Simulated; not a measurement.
# Pb2Ni3S2, a composed functional: a self-consistent calculation at fixed positions

Program: an electronic-structure code (development build), plane waves with its own PAW datasets. The cell is strained, with displaced atoms. It was generated, and needn't be a real material.

## Input

Lengths are in Å, energies in eV and positions fractional. Keys for the starting density, mixing and convergence are left out.

```yaml
crystal:
  lattice:
    - [2.790438, -1.613036, -4.435407]
    - [-0.048369, 3.501429, -4.562376]
    - [2.989202, 1.671941, 4.536299]
  atoms:
    - { symbol: Pb, position: [0.023651, 0.992017, 0.00799] }
    - { symbol: Pb, position: [0.49084, 0.504711, 0.513201] }
    - { symbol: Ni, position: [0.510945, 0.993938, 0.488038] }
    - { symbol: Ni, position: [0.995173, 0.492493, 0.502316] }
    - { symbol: Ni, position: [0.998367, 0.979067, 0.503899] }
    - { symbol: S, position: [0.28774, 0.294634, 0.867428] }
    - { symbol: S, position: [0.721817, 0.709342, 0.138193] }
kpoints:
  mp_grid: { grid: [4, 4, 4], shift: [0.5, 0.5, 0.0] }
magnetization:
  spin_polarized: false
scf:
  occupations: { method: cold, width: 0.1666 }
  lower_state_search: "off"
hamiltonian:
  pseudopotentials: { kind: paw }
  xc:
    exchange: { pbe: { weight: 1.0, kappa: 1.019, mu: 0.2167 } }
    correlation: pbe
basis:
  ecutwfc: 420
```

## Result

- Free energy: -43144.7156 eV per cell, -6163.5308 eV per atom (its zero depends on the PAW datasets)
- Energy extrapolated to zero smearing: -43144.7227 eV per cell
- Valence electrons: 94
- k-points at the start of the run: 32
- Spin: not polarised

Electrons near each atom are the smooth valence density's integral over a sphere (radii in Å: Pb 1.40, Ni 1.38, S 1.32). The spheres may overlap, only waves up to 11 Å⁻¹ are summed, and the values aren't ionic charges.

| Atom | Electrons |
|---|---|
| Pb 1 | 11.92 |
| Pb 2 | 11.97 |
| Ni 3 | 17.52 |
| Ni 4 | 17.52 |
| Ni 5 | 17.55 |
| S 6 | 5.24 |
| S 7 | 5.31 |

Long-wave Fourier components of the smooth valence density, as its integral over the cell times exp(-iG·r), in electrons:

| h k l | d, Å | Re | Im |
|---|---|---|---|
| 0 1 0 | 4.856 | 13.5 | 2.82 |
| 0 0 1 | 4.782 | -42.1 | -0.33 |
| 1 0 0 | 4.613 | 14.0 | -0.35 |
| 1 1 -1 | 4.508 | 13.8 | -4.39 |
| 0 1 -1 | 4.108 | -2.85 | 0.57 |
| 1 0 -1 | 4.032 | -3.05 | -2.94 |
| 1 1 0 | 4.031 | -3.06 | 1.08 |
| 0 1 1 | 2.975 | 4.12 | -3.50 |
| 1 -1 0 | 2.921 | 5.72 | -0.87 |
| 1 0 1 | 2.888 | 3.68 | -1.64 |
| 1 2 -1 | 2.866 | 6.25 | -6.28 |
| 1 1 -2 | 2.836 | 3.34 | 4.88 |
| 2 1 -1 | 2.740 | 4.85 | 1.11 |
| 1 -1 -1 | 2.511 | 14.8 | -3.00 |

This state isn't known to be the ground state.
